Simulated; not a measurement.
# O8Be6Sr2, r2SCAN: a self-consistent calculation at fixed positions

Program: an electronic-structure code (development build), plane waves with its own PAW datasets. The cell is strained, with displaced atoms. It was generated, and needn't be a real material.

## Input

Lengths are in Å, energies in eV and positions fractional. Keys for the starting density, mixing and convergence are left out.

```yaml
crystal:
  lattice:
    - [4.729568, 0.019424, -0.001065]
    - [-2.347962, 4.070245, 0.009778]
    - [-0.00207, 0.020742, 9.195054]
  atoms:
    - { symbol: O, position: [0.673657, 0.316428, 0.250432] }
    - { symbol: O, position: [0.329646, 0.690098, 0.757317] }
    - { symbol: Be, position: [0.973146, 0.978087, 0.986925] }
    - { symbol: Be, position: [0.994176, 0.005182, 0.494256] }
    - { symbol: O, position: [0.672257, 0.988177, 0.010653] }
    - { symbol: O, position: [0.315243, 0.345293, 0.510071] }
    - { symbol: O, position: [0.999102, 0.664382, 0.996485] }
    - { symbol: O, position: [0.689901, 0.011035, 0.485821] }
    - { symbol: O, position: [0.327141, 0.333029, 0.99861] }
    - { symbol: O, position: [0.994218, 0.646164, 0.505103] }
    - { symbol: Sr, position: [0.344671, 0.683086, 0.242756] }
    - { symbol: Sr, position: [0.64827, 0.292199, 0.747645] }
    - { symbol: Be, position: [0.330133, 0.662679, 0.562524] }
    - { symbol: Be, position: [0.302843, 0.616984, 0.940476] }
    - { symbol: Be, position: [0.663578, 0.320501, 0.053925] }
    - { symbol: Be, position: [0.683638, 0.346544, 0.416547] }
kpoints:
  mp_grid: { grid: [5, 5, 2], shift: [0.5, 0.0, 0.0] }
magnetization:
  spin_polarized: false
scf:
  occupations: { method: fermi_dirac }
  lower_state_search: "off"
hamiltonian:
  pseudopotentials: { kind: paw }
  xc: r2scan
basis:
  ecutwfc: 500
```

## Result

- Free energy: -12243.7566 eV per cell, -765.2348 eV per atom (its zero depends on the PAW datasets)
- Energy extrapolated to zero smearing: -12243.7566 eV per cell
- Valence electrons: 80
- k-points at the start of the run: 26
- Spin: not polarised

Electrons near each atom are the smooth valence density's integral over a sphere (radii in Å: O 0.95, Be 1.31, Sr 1.40). The spheres may overlap, only waves up to 11 Å⁻¹ are summed, and the values aren't ionic charges.

| Atom | Electrons |
|---|---|
| O 1 | 5.79 |
| O 2 | 5.73 |
| Be 3 | 4.63 |
| Be 4 | 4.53 |
| O 5 | 5.91 |
| O 6 | 5.87 |
| O 7 | 5.90 |
| O 8 | 5.89 |
| O 9 | 5.91 |
| O 10 | 5.85 |
| Sr 11 | 8.02 |
| Sr 12 | 8.02 |
| Be 13 | 4.03 |
| Be 14 | 4.38 |
| Be 15 | 3.74 |
| Be 16 | 4.00 |

Long-wave Fourier components of the smooth valence density, as the integral over the cell of the density times exp(-iG·r), in electrons:

| h k l | d, Å | Re | Im |
|---|---|---|---|
| 0 0 1 | 9.195 | 0.62 | -0.22 |
| 0 0 2 | 4.598 | 13.2 | -0.30 |
| 1 0 0 | 4.106 | -10.6 | 0.32 |
| 0 1 0 | 4.080 | -9.70 | -0.48 |
| 1 -1 0 | 4.077 | -13.7 | 2.49 |
| 1 0 1 | 3.752 | 0.79 | -0.47 |
| 1 0 -1 | 3.747 | -3.00 | -0.90 |
| 0 1 1 | 3.736 | 0.91 | 1.19 |
| 1 -1 -1 | 3.731 | -0.93 | -0.53 |
| 1 -1 1 | 3.724 | 1.68 | -0.42 |
| 0 1 -1 | 3.723 | 0.23 | 1.48 |
| 1 0 2 | 3.066 | 11.2 | 0.53 |
| 0 0 3 | 3.065 | -0.62 | -0.36 |
| 1 0 -2 | 3.060 | 12.6 | -0.07 |

This state isn't known to be the ground state.
